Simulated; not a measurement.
# Ho2F6, a composed functional: a self-consistent calculation at fixed positions

Program: an electronic-structure code (development build), plane waves with its own PAW datasets. The cell is a known structure type with other elements put in, at an estimated volume. It was generated, and needn't be a real material.

## Input

Lengths are in Å, energies in eV and positions fractional. Keys for the starting density, mixing and convergence are left out.

```yaml
crystal:
  lattice:
    - [0.0, -2.971153, 4.378683]
    - [2.407663, -1.740936, -4.378683]
    - [3.407227, 1.740936, 4.378683]
  atoms:
    - { symbol: Ho, position: [0.0, 0.0, 0.0] }
    - { symbol: Ho, position: [0.5, 0.5, 0.5] }
    - { symbol: F, position: [0.417, 0.917, 0.75] }
    - { symbol: F, position: [0.083, 0.25, 0.75] }
    - { symbol: F, position: [0.75, 0.583, 0.75] }
    - { symbol: F, position: [0.583, 0.083, 0.25] }
    - { symbol: F, position: [0.917, 0.75, 0.25] }
    - { symbol: F, position: [0.25, 0.417, 0.25] }
kpoints:
  mp_grid: { grid: [4, 4, 4], shift: [0.0, 0.0, 0.5] }
magnetization:
  spin_polarized: false
scf:
  occupations: { method: fermi_dirac }
  lower_state_search: "off"
hamiltonian:
  pseudopotentials: { kind: paw }
  xc:
    exchange: { pbe: { weight: 1.0, kappa: 0.834, mu: 0.1637 } }
    correlation: { pbe: { weight: 1.0, beta: 0.0708 } }
basis:
  ecutwfc: 420
```

## Result

- Free energy: -27317.4531 eV per cell, -3414.6816 eV per atom (its zero depends on the PAW datasets)
- Energy extrapolated to zero smearing: -27316.7203 eV per cell
- Valence electrons: 84
- k-points at the start of the run: 10
- Spin: not polarised

Electrons near each atom are the smooth valence density's integral over a sphere (radii in Å: Ho 1.40, F 0.96). The spheres may overlap, only waves up to 11 Å⁻¹ are summed, and the values aren't ionic charges.

| Atom | Electrons |
|---|---|
| Ho 1 | 19.11 |
| Ho 2 | 19.11 |
| F 3 | 6.73 |
| F 4 | 6.73 |
| F 5 | 6.73 |
| F 6 | 6.73 |
| F 7 | 6.73 |
| F 8 | 6.73 |

Long-wave Fourier components of the smooth valence density, as its integral over the cell times exp(-iG·r), in electrons:

| h k l | d, Å | Re | Im |
|---|---|---|---|
| 0 1 -1 | 3.899 | 31.1 | 0.00 |
| 1 0 1 | 3.899 | 31.1 | 0.00 |
| 1 -1 0 | 3.899 | 31.1 | 0.00 |
| 0 1 1 | 2.884 | 26.3 | 0.00 |
| 1 0 -1 | 2.884 | 26.3 | 0.00 |
| 1 -1 2 | 2.884 | 26.3 | 0.00 |
| 1 -2 1 | 2.646 | 9.39 | 0.00 |
| 1 1 0 | 2.646 | 9.39 | 0.00 |
| 2 -1 1 | 2.646 | 9.39 | 0.00 |
| 0 0 2 | 2.474 | -5.85 | 0.00 |
| 1 1 -1 | 2.333 | -24.2 | 0.00 |
| 1 -2 0 | 2.333 | -24.2 | 0.00 |
| 1 -2 2 | 2.333 | 24.2 | 0.00 |
| 1 1 1 | 2.333 | 24.2 | 0.00 |

This state isn't known to be the ground state.
